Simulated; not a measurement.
# FeSr15O16, PBE +U: a self-consistent calculation at fixed positions

Program: an electronic-structure code (development build), plane waves with its own PAW datasets. The cell is a crystal's, with a point defect. It was generated, and needn't be a real material.

## Input

Lengths are in Å, energies in eV and positions fractional. Keys for the starting density, mixing and convergence are left out.

```yaml
crystal:
  lattice:
    - [-5.13020151, 5.13020151, 5.13020151]
    - [5.13020151, -5.13020151, 5.13020151]
    - [5.13020151, 5.13020151, -5.13020151]
  atoms:
    - { symbol: Fe, position: [0.0, 0.0, 0.0] }
    - { symbol: Sr, position: [0.0, 0.25, 0.75] }
    - { symbol: Sr, position: [0.0, 0.5, 0.5] }
    - { symbol: Sr, position: [0.0, 0.75, 0.25] }
    - { symbol: Sr, position: [0.25, 0.0, 0.75] }
    - { symbol: Sr, position: [0.25, 0.25, 0.5] }
    - { symbol: Sr, position: [0.25, 0.5, 0.25] }
    - { symbol: Sr, position: [0.25, 0.75, 0.0] }
    - { symbol: Sr, position: [0.5, 0.0, 0.5] }
    - { symbol: Sr, position: [0.5, 0.25, 0.25] }
    - { symbol: Sr, position: [0.5, 0.5, 0.0] }
    - { symbol: Sr, position: [0.5, 0.75, 0.75] }
    - { symbol: Sr, position: [0.75, 0.0, 0.25] }
    - { symbol: Sr, position: [0.75, 0.25, 0.0] }
    - { symbol: Sr, position: [0.75, 0.5, 0.75] }
    - { symbol: Sr, position: [0.75, 0.75, 0.5] }
    - { symbol: O, position: [0.5, 0.5, 0.5] }
    - { symbol: O, position: [0.5, 0.75, 0.25] }
    - { symbol: O, position: [0.5, 0.0, 0.0] }
    - { symbol: O, position: [0.5, 0.25, 0.75] }
    - { symbol: O, position: [0.75, 0.5, 0.25] }
    - { symbol: O, position: [0.737968947, 0.737968947, 0.0] }
    - { symbol: O, position: [0.737968947, 0.0, 0.737968947] }
    - { symbol: O, position: [0.75, 0.25, 0.5] }
    - { symbol: O, position: [0.0, 0.5, 0.0] }
    - { symbol: O, position: [0.0, 0.737968947, 0.737968947] }
    - { symbol: O, position: [0.0, 0.0, 0.5] }
    - { symbol: O, position: [0.0, 0.262031053, 0.262031053] }
    - { symbol: O, position: [0.25, 0.5, 0.75] }
    - { symbol: O, position: [0.25, 0.75, 0.5] }
    - { symbol: O, position: [0.262031053, 0.0, 0.262031053] }
    - { symbol: O, position: [0.262031053, 0.262031053, 0.0] }
kpoints:
  mp_grid: { grid: [3, 3, 3], shift: [0.0, 0.0, 0.0] }
magnetization:
  spin_polarized: true
  initial_magnetization: 4.0
scf:
  occupations: { method: fermi_dirac }
hamiltonian:
  pseudopotentials: { kind: paw }
  xc: pbe
  hubbard:
    projectors: all-electron-ortho-atomic
    sites: [{ species: Fe, l: d, u_eff: 6.29 }]
basis:
  ecutwfc: 420
```

## Result

- Free energy: -66763.3444 eV per cell, -2086.3545 eV per atom (its zero depends on the PAW datasets)
- Energy extrapolated to zero smearing: -66763.3444 eV per cell
- Valence electrons: 262
- k-points at the start of the run: 14 (the crystal's symmetry wasn't imposed)
- Spin: collinear

Electrons near each atom are the smooth valence density's integral over a sphere (radii in Å: Fe 1.40, Sr 1.40, O 0.95). The spheres may overlap, only waves up to 11 Å⁻¹ are summed, and the values aren't ionic charges. The spin moments are the program's own, from other spheres that don't overlap.

| Atom | Electrons | Spin moment, μB |
|---|---|---|
| Fe 1 | 14.50 | -3.79 |
| Sr 2 | 8.16 | 0.00 |
| Sr 3 | 8.20 | 0.00 |
| Sr 4 | 8.16 | 0.00 |
| Sr 5 | 8.16 | 0.00 |
| Sr 6 | 8.16 | 0.00 |
| Sr 7 | 8.16 | 0.00 |
| Sr 8 | 8.16 | 0.00 |
| Sr 9 | 8.20 | 0.00 |
| Sr 10 | 8.16 | 0.00 |
| Sr 11 | 8.20 | 0.00 |
| Sr 12 | 8.16 | 0.00 |
| Sr 13 | 8.16 | 0.00 |
| Sr 14 | 8.16 | 0.00 |
| Sr 15 | 8.16 | 0.00 |
| Sr 16 | 8.16 | 0.00 |
| O 17 | 5.64 | 0.00 |
| O 18 | 5.63 | 0.00 |
| O 19 | 5.64 | 0.00 |
| O 20 | 5.63 | 0.00 |
| O 21 | 5.63 | 0.00 |
| O 22 | 5.60 | 0.00 |
| O 23 | 5.60 | 0.00 |
| O 24 | 5.63 | 0.00 |
| O 25 | 5.64 | 0.00 |
| O 26 | 5.60 | -0.01 |
| O 27 | 5.64 | 0.00 |
| O 28 | 5.60 | -0.01 |
| O 29 | 5.63 | 0.00 |
| O 30 | 5.63 | 0.00 |
| O 31 | 5.60 | 0.00 |
| O 32 | 5.60 | 0.00 |

Eigenvalues of the Hubbard occupation matrices (spin up; spin down):

- Fe 1 3d: 0.01 0.01 0.04 0.07 0.99; 1.00 1.00 1.00 1.00 1.00

Long-wave Fourier components of the smooth valence density, as its integral over the cell times exp(-iG·r), in electrons:

| h k l | d, Å | Re | Im |
|---|---|---|---|
| 0 0 1 | 7.255 | 4.47 | 0.00 |
| 0 1 0 | 7.255 | 4.47 | 0.00 |
| 0 1 -1 | 7.255 | 4.44 | 0.00 |
| 1 0 0 | 7.255 | 4.44 | 0.00 |
| 1 0 -1 | 7.255 | 4.47 | 0.00 |
| 1 -1 0 | 7.255 | 4.47 | 0.00 |
| 1 1 -1 | 5.130 | 6.52 | 0.00 |
| 1 -1 1 | 5.130 | 6.52 | 0.00 |
| 1 -1 -1 | 5.130 | 6.60 | 0.00 |
| 0 1 1 | 4.189 | 5.09 | 0.00 |
| 0 1 -2 | 4.189 | 5.04 | 0.00 |
| 0 2 -1 | 4.189 | 5.04 | 0.00 |
| 1 0 1 | 4.189 | 5.04 | 0.00 |
| 1 0 -2 | 4.189 | 5.09 | 0.00 |

This state isn't known to be the ground state.
